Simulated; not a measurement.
# Cr2O2Cl2, a composed functional: a self-consistent calculation at fixed positions

Program: an electronic-structure code (development build), plane waves with its own PAW datasets. The cell is a known structure type with other elements put in, then strained and with its atoms displaced. It was generated, and needn't be a real material.

## Input

Lengths are in Å, energies in eV and positions fractional. Keys for the starting density, mixing and convergence are left out.

```yaml
crystal:
  lattice:
    - [3.760183, -0.047145, -0.008509]
    - [-0.039444, 2.985045, 0.023917]
    - [-0.018415, 0.061865, 8.146234]
  atoms:
    - { symbol: Cr, position: [0.236934, 0.187404, 0.118887], spin: 3.0 }
    - { symbol: Cr, position: [0.790865, 0.67381, 0.909417], spin: -3.0 }
    - { symbol: O, position: [0.248392, 0.754633, 0.966948], spin: 0.0 }
    - { symbol: O, position: [0.774506, 0.231518, 0.035062], spin: 0.0 }
    - { symbol: Cl, position: [0.228472, 0.750914, 0.323158], spin: 0.0 }
    - { symbol: Cl, position: [0.732614, 0.25167, 0.683932], spin: 0.0 }
kpoints:
  mp_grid: { grid: [5, 6, 3], shift: [0, 0, 0] }
magnetization:
  spin_polarized: true
scf:
  occupations: { method: methfessel_paxton, width: 0.2621 }
hamiltonian:
  pseudopotentials: { kind: paw }
  xc:
    exchange: pbe
    correlation: pbe
    exx: { coeff: 0.348, omega: 0.287 }
basis:
  ecutwfc: 420
```

## Result

- Free energy: -10052.4481 eV per cell, -1675.4080 eV per atom (its zero depends on the PAW datasets)
- Energy extrapolated to zero smearing: -10052.4481 eV per cell
- Valence electrons: 54
- k-points at the start of the run: 46
- Spin: collinear
- Total spin moment of the cell: about 0.0 μB

Electrons near each atom are the smooth valence density's integral over a sphere (radii in Å: Cr 1.40, O 0.95, Cl 1.28). The spheres may overlap, only waves up to 11 Å⁻¹ are summed, and the values aren't ionic charges. The spin moments are the program's own, from other spheres that don't overlap.

| Atom | Electrons | Spin moment, μB |
|---|---|---|
| Cr 1 | 14.40 | 2.26 |
| Cr 2 | 14.96 | -2.09 |
| O 3 | 5.95 | -0.01 |
| O 4 | 6.04 | -0.03 |
| Cl 5 | 6.41 | 0.02 |
| Cl 6 | 6.33 | -0.01 |

Long-wave Fourier components of the smooth valence density, as its integral over the cell times exp(-iG·r), in electrons:

| h k l | d, Å | Re | Im |
|---|---|---|---|
| 0 0 1 | 8.145 | 26.3 | -1.69 |
| 0 0 2 | 4.073 | 8.52 | -0.87 |
| 1 0 0 | 3.759 | 4.50 | -0.35 |
| 1 0 -1 | 3.419 | 20.8 | 1.16 |
| 1 0 1 | 3.408 | -13.8 | 0.62 |
| 0 1 0 | 2.984 | -0.07 | -0.28 |
| 0 1 1 | 2.816 | -6.13 | -4.13 |
| 0 1 -1 | 2.788 | 5.47 | 5.19 |
| 1 0 -2 | 2.768 | 9.95 | 1.05 |
| 1 0 2 | 2.757 | -6.74 | 4.20 |
| 0 0 3 | 2.715 | 6.07 | 1.29 |
| 0 1 2 | 2.425 | -21.3 | -3.85 |
| 0 1 -2 | 2.389 | 19.4 | 8.93 |
| 1 -1 0 | 2.367 | 1.29 | -7.43 |

This state isn't known to be the ground state.
